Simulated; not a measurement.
# Ti6C4Al2, a composed functional: a self-consistent calculation at fixed positions

Program: an electronic-structure code (development build), plane waves with its own PAW datasets. The cell matches entry 7221324 of the Crystallography Open Database, at 0.986 times its volume per atom.

## Input

Lengths are in Å, energies in eV and positions fractional. Keys for the starting density, mixing and convergence are left out.

```yaml
crystal:
  lattice:
    - [1.528952, 2.648222, 0.0]
    - [-1.528952, 2.648222, 0.0]
    - [0.0, 0.0, 18.644052]
  atoms:
    - { symbol: Ti, position: [0.0, 0.0, 0.0] }
    - { symbol: Ti, position: [0.0, 0.0, 0.5] }
    - { symbol: C, position: [0.3333, 0.3334, 0.5701] }
    - { symbol: C, position: [0.6666, 0.6667, 0.0701] }
    - { symbol: C, position: [0.3333, 0.3334, 0.9299] }
    - { symbol: C, position: [0.6667, 0.6667, 0.4299] }
    - { symbol: Ti, position: [0.3333, 0.3334, 0.129] }
    - { symbol: Ti, position: [0.6666, 0.6667, 0.629] }
    - { symbol: Ti, position: [0.3333, 0.3334, 0.371] }
    - { symbol: Ti, position: [0.6667, 0.6667, 0.871] }
    - { symbol: Al, position: [0.0, 0.0, 0.25] }
    - { symbol: Al, position: [0.0, 0.0, 0.75] }
kpoints:
  mp_grid: { grid: [7, 7, 1], shift: [0.0, 0.0, 0.0] }
magnetization:
  spin_polarized: false
scf:
  occupations: { method: fermi_dirac, width: 0.0283 }
  lower_state_search: "off"
hamiltonian:
  pseudopotentials: { kind: paw }
  xc: { exchange: r2scan, correlation: pbe }
basis:
  ecutwfc: 500
```

## Result

- Free energy: -17124.2616 eV per cell, -1427.0218 eV per atom (its zero depends on the PAW datasets)
- Energy extrapolated to zero smearing: -17124.2589 eV per cell
- Valence electrons: 94
- k-points at the start of the run: 16
- Spin: not polarised

Electrons near each atom are the smooth valence density's integral over a sphere (radii in Å: Ti 1.40, C 1.06, Al 1.40). The spheres may overlap, only waves up to 11 Å⁻¹ are summed, and the values aren't ionic charges.

| Atom | Electrons |
|---|---|
| Ti 1 | 11.40 |
| Ti 2 | 11.40 |
| C 3 | 4.06 |
| C 4 | 4.06 |
| C 5 | 4.06 |
| C 6 | 4.06 |
| Ti 7 | 11.30 |
| Ti 8 | 11.30 |
| Ti 9 | 11.30 |
| Ti 10 | 11.30 |
| Al 11 | 2.11 |
| Al 12 | 2.11 |

Long-wave Fourier components of the smooth valence density, as its integral over the cell times exp(-iG·r), in electrons:

| h k l | d, Å | Re | Im |
|---|---|---|---|
| 0 0 2 | 9.322 | 24.8 | 0.00 |
| 0 0 4 | 4.661 | -18.2 | 0.00 |
| 0 0 6 | 3.107 | 9.31 | 0.00 |
| 0 1 0 | 2.648 | -3.64 | 0.01 |
| 1 1 0 | 2.648 | -3.64 | 0.00 |
| 1 0 0 | 2.648 | -3.64 | 0.00 |
| 0 1 1 | 2.622 | -13.1 | 0.00 |
| 0 1 -1 | 2.622 | 13.1 | 0.00 |
| 1 1 1 | 2.622 | 13.1 | 0.00 |
| 1 1 -1 | 2.622 | -13.1 | 0.00 |
| 1 0 1 | 2.622 | -13.1 | 0.00 |
| 1 0 -1 | 2.622 | 13.1 | 0.00 |
| 0 1 2 | 2.547 | 10.3 | 0.00 |
| 0 1 -2 | 2.547 | 10.3 | 0.00 |

This state isn't known to be the ground state.
